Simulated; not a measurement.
# AlSi2Ag2, PBE: a self-consistent calculation at fixed positions

Program: an electronic-structure code (development build), plane waves with its own PAW datasets. The cell is a known structure type with other elements put in, then strained and with its atoms displaced. It was generated, and needn't be a real material.

## Input

Lengths are in Å, energies in eV and positions fractional. Keys for the starting density, mixing and convergence are left out.

```yaml
crystal:
  lattice:
    - [3.391692, 0.073181, 0.037052]
    - [1.557002, -6.421008, -0.005614]
    - [-0.036671, -0.012593, -3.391359]
  atoms:
    - { symbol: Al, position: [0.987412, 0.989325, 0.017314] }
    - { symbol: Si, position: [0.191653, 0.582372, 0.018757] }
    - { symbol: Si, position: [0.780459, 0.41693, 0.019408] }
    - { symbol: Ag, position: [0.362043, 0.280339, 0.496575] }
    - { symbol: Ag, position: [0.64922, 0.702314, 0.480215] }
kpoints:
  mp_grid: { grid: [5, 3, 5], shift: [0.5, 0.0, 0.0] }
magnetization:
  spin_polarized: false
scf:
  occupations: { method: fermi_dirac }
  lower_state_search: "off"
hamiltonian:
  pseudopotentials: { kind: paw }
  xc: pbe
basis:
  ecutwfc: 420
```

## Result

- Free energy: -16984.5168 eV per cell, -3396.9034 eV per atom (its zero depends on the PAW datasets)
- Energy extrapolated to zero smearing: -16984.4856 eV per cell
- Valence electrons: 49
- k-points at the start of the run: 38
- Spin: not polarised

Electrons near each atom are the smooth valence density's integral over a sphere (radii in Å: Al 1.40, Si 1.40, Ag 1.40). The spheres may overlap, only waves up to 11 Å⁻¹ are summed, and the values aren't ionic charges.

| Atom | Electrons |
|---|---|
| Al 1 | 1.91 |
| Si 2 | 4.56 |
| Si 3 | 4.53 |
| Ag 4 | 18.41 |
| Ag 5 | 18.51 |

Long-wave Fourier components of the smooth valence density, as its integral over the cell times exp(-iG·r), in electrons:

| h k l | d, Å | Re | Im |
|---|---|---|---|
| 0 1 0 | 6.453 | -11.6 | -0.33 |
| 0 0 1 | 3.391 | -23.4 | -2.46 |
| 1 0 0 | 3.313 | -15.2 | 0.71 |
| 1 1 0 | 3.244 | -15.0 | -0.14 |
| 0 2 0 | 3.227 | -21.1 | -2.44 |
| 0 1 1 | 3.010 | 5.76 | 1.18 |
| 0 1 -1 | 2.993 | 3.29 | -0.24 |
| 1 -1 0 | 2.719 | 20.3 | -2.03 |
| 1 2 0 | 2.608 | 19.8 | 1.47 |
| 1 0 -1 | 2.397 | 12.2 | -1.25 |
| 1 1 -1 | 2.366 | 13.5 | -0.69 |
| 0 2 1 | 2.345 | 17.6 | 3.11 |
| 1 0 1 | 2.343 | 13.6 | 0.50 |
| 0 2 -1 | 2.329 | 18.7 | 0.69 |

This state isn't known to be the ground state.
